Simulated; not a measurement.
# LuFe2O4, PBE +U: a self-consistent calculation at fixed positions

Program: an electronic-structure code (development build), plane waves with its own PAW datasets. The cell matches entry 9007824 of the Crystallography Open Database, at 1.019 times its volume per atom.

## Input

Lengths are in Å, energies in eV and positions fractional. Keys for the starting density, mixing and convergence are left out.

```yaml
crystal:
  lattice:
    - [1.73089643, 0.99933788, 8.47857527]
    - [-1.73089643, 0.99933788, 8.47857527]
    - [0.0, -1.9986657, 8.47857527]
  atoms:
    - { symbol: Lu, position: [0.0, 0.0, 0.0] }
    - { symbol: Fe, position: [0.21518, 0.21518, 0.21518], spin: 4.0 }
    - { symbol: Fe, position: [0.78482, 0.78482, 0.78482], spin: -4.0 }
    - { symbol: O, position: [0.1281, 0.1281, 0.1281] }
    - { symbol: O, position: [0.8719, 0.8719, 0.8719] }
    - { symbol: O, position: [0.2926, 0.2926, 0.2926] }
    - { symbol: O, position: [0.7074, 0.7074, 0.7074] }
kpoints:
  mp_grid: { grid: [6, 6, 6], shift: [0.5, 0.5, 0.5] }
magnetization:
  spin_polarized: true
scf:
  occupations: { method: methfessel_paxton, width: 0.013 }
hamiltonian:
  pseudopotentials: { kind: paw }
  xc: pbe
  hubbard:
    projectors: all-electron-ortho-atomic
    sites: [{ species: Fe, l: d, u: 2.07, j: 0.61 }]
basis:
  ecutwfc: 420
```

## Result

- Free energy: -25965.6640 eV per cell, -3709.3806 eV per atom (its zero depends on the PAW datasets)
- Energy extrapolated to zero smearing: -25965.6639 eV per cell
- Valence electrons: 81
- k-points at the start of the run: 108 (the crystal's symmetry wasn't imposed)
- Spin: collinear
- Total spin moment of the cell: about 0.0 μB

Electrons near each atom are the smooth valence density's integral over a sphere (radii in Å: Lu 1.40, Fe 1.40, O 0.95). The spheres may overlap, only waves up to 11 Å⁻¹ are summed, and the values aren't ionic charges. The spin moments are the program's own, from other spheres that don't overlap.

| Atom | Electrons | Spin moment, μB |
|---|---|---|
| Lu 1 | 23.08 | 0.00 |
| Fe 2 | 15.62 | 3.54 |
| Fe 3 | 15.62 | -3.54 |
| O 4 | 5.69 | -0.21 |
| O 5 | 5.69 | 0.21 |
| O 6 | 5.75 | 0.09 |
| O 7 | 5.75 | -0.09 |

Long-wave Fourier components of the smooth valence density, as its integral over the cell times exp(-iG·r), in electrons:

| h k l | d, Å | Re | Im |
|---|---|---|---|
| 1 1 1 | 8.479 | 4.74 | 0.00 |
| 2 2 2 | 4.239 | 15.1 | 0.00 |
| 0 0 1 | 2.977 | 25.8 | 0.00 |
| 1 0 0 | 2.977 | 25.8 | 0.00 |
| 0 1 0 | 2.977 | 25.8 | 0.00 |
| 1 1 0 | 2.918 | -11.2 | 0.00 |
| 1 0 1 | 2.918 | -11.2 | 0.00 |
| 0 1 1 | 2.918 | -11.2 | 0.00 |
| 3 3 3 | 2.826 | 35.9 | 0.00 |
| 1 1 2 | 2.712 | 25.4 | 0.00 |
| 2 1 1 | 2.712 | 25.5 | 0.00 |
| 1 2 1 | 2.712 | 25.5 | 0.00 |
| 2 2 1 | 2.583 | 20.9 | 0.00 |
| 2 1 2 | 2.583 | 20.9 | 0.00 |

This state isn't known to be the ground state.
